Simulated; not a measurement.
# O8Hg2Se2S, PBE: a self-consistent calculation at fixed positions

Program: an electronic-structure code (development build), plane waves with its own PAW datasets. The cell is a crystal's, with a point defect. It was generated, and needn't be a real material.

## Input

Lengths are in Å, energies in eV and positions fractional. Keys for the starting density, mixing and convergence are left out.

```yaml
crystal:
  lattice:
    - [6.920562, 0.048882, 0.082316]
    - [0.035808, 5.156151, 0.076606]
    - [0.061012, 0.077511, 5.185217]
  atoms:
    - { symbol: O, position: [0.988361, 0.666962, 0.412198] }
    - { symbol: O, position: [0.504778, 0.323037, 0.91588] }
    - { symbol: Hg, position: [0.015191, 0.844344, 0.014115] }
    - { symbol: Hg, position: [0.500754, 0.132709, 0.490681] }
    - { symbol: O, position: [0.000787, 0.29825, 0.790671] }
    - { symbol: O, position: [0.499354, 0.713902, 0.299381] }
    - { symbol: Se, position: [0.008256, 0.342617, 0.462242] }
    - { symbol: Se, position: [0.492928, 0.65597, 0.972743] }
    - { symbol: O, position: [0.700734, 0.800237, 0.841963] }
    - { symbol: O, position: [0.809514, 0.188894, 0.340353] }
    - { symbol: O, position: [0.310782, 0.807188, 0.827618] }
    - { symbol: O, position: [0.191885, 0.194303, 0.336031] }
    - { symbol: S, position: [0.20042, 0.413834, 0.030927] }
kpoints:
  mp_grid: { grid: [3, 4, 4], shift: [0.5, 0.0, 0.5] }
magnetization:
  spin_polarized: false
scf:
  occupations: { method: fermi_dirac }
  lower_state_search: "off"
hamiltonian:
  pseudopotentials: { kind: paw }
  xc: pbe
basis:
  ecutwfc: 420
```

## Result

- Free energy: -43985.7092 eV per cell, -3383.5161 eV per atom (its zero depends on the PAW datasets)
- Energy extrapolated to zero smearing: -43985.6555 eV per cell
- Valence electrons: 126
- k-points at the start of the run: 24
- Spin: not polarised

Electrons near each atom are the smooth valence density's integral over a sphere (radii in Å: O 0.95, Hg 1.40, Se 1.40, S 1.32). The spheres may overlap, only waves up to 11 Å⁻¹ are summed, and the values aren't ionic charges.

| Atom | Electrons |
|---|---|
| O 1 | 5.70 |
| O 2 | 5.63 |
| Hg 3 | 18.46 |
| Hg 4 | 18.37 |
| O 5 | 5.70 |
| O 6 | 5.63 |
| Se 7 | 17.75 |
| Se 8 | 17.37 |
| O 9 | 5.63 |
| O 10 | 5.64 |
| O 11 | 5.76 |
| O 12 | 5.86 |
| S 13 | 5.53 |

Long-wave Fourier components of the smooth valence density, as its integral over the cell times exp(-iG·r), in electrons:

| h k l | d, Å | Re | Im |
|---|---|---|---|
| 1 0 0 | 6.919 | 1.63 | -6.94 |
| 0 0 1 | 5.182 | 4.09 | -4.11 |
| 0 1 0 | 5.154 | 1.38 | -0.57 |
| 1 0 1 | 4.195 | -3.08 | -12.2 |
| 1 1 0 | 4.160 | -4.17 | -2.14 |
| 1 -1 0 | 4.107 | -2.19 | 7.51 |
| 1 0 -1 | 4.102 | -1.70 | 2.44 |
| 0 1 1 | 3.710 | -10.7 | 38.8 |
| 0 1 -1 | 3.602 | 1.31 | 39.4 |
| 2 0 0 | 3.459 | 52.1 | -3.63 |
| 1 1 1 | 3.306 | 31.4 | 3.82 |
| 1 -1 -1 | 3.234 | 28.8 | 0.44 |
| 1 -1 1 | 3.204 | 28.7 | 0.29 |
| 1 1 -1 | 3.186 | 28.0 | 1.66 |

This state isn't known to be the ground state.
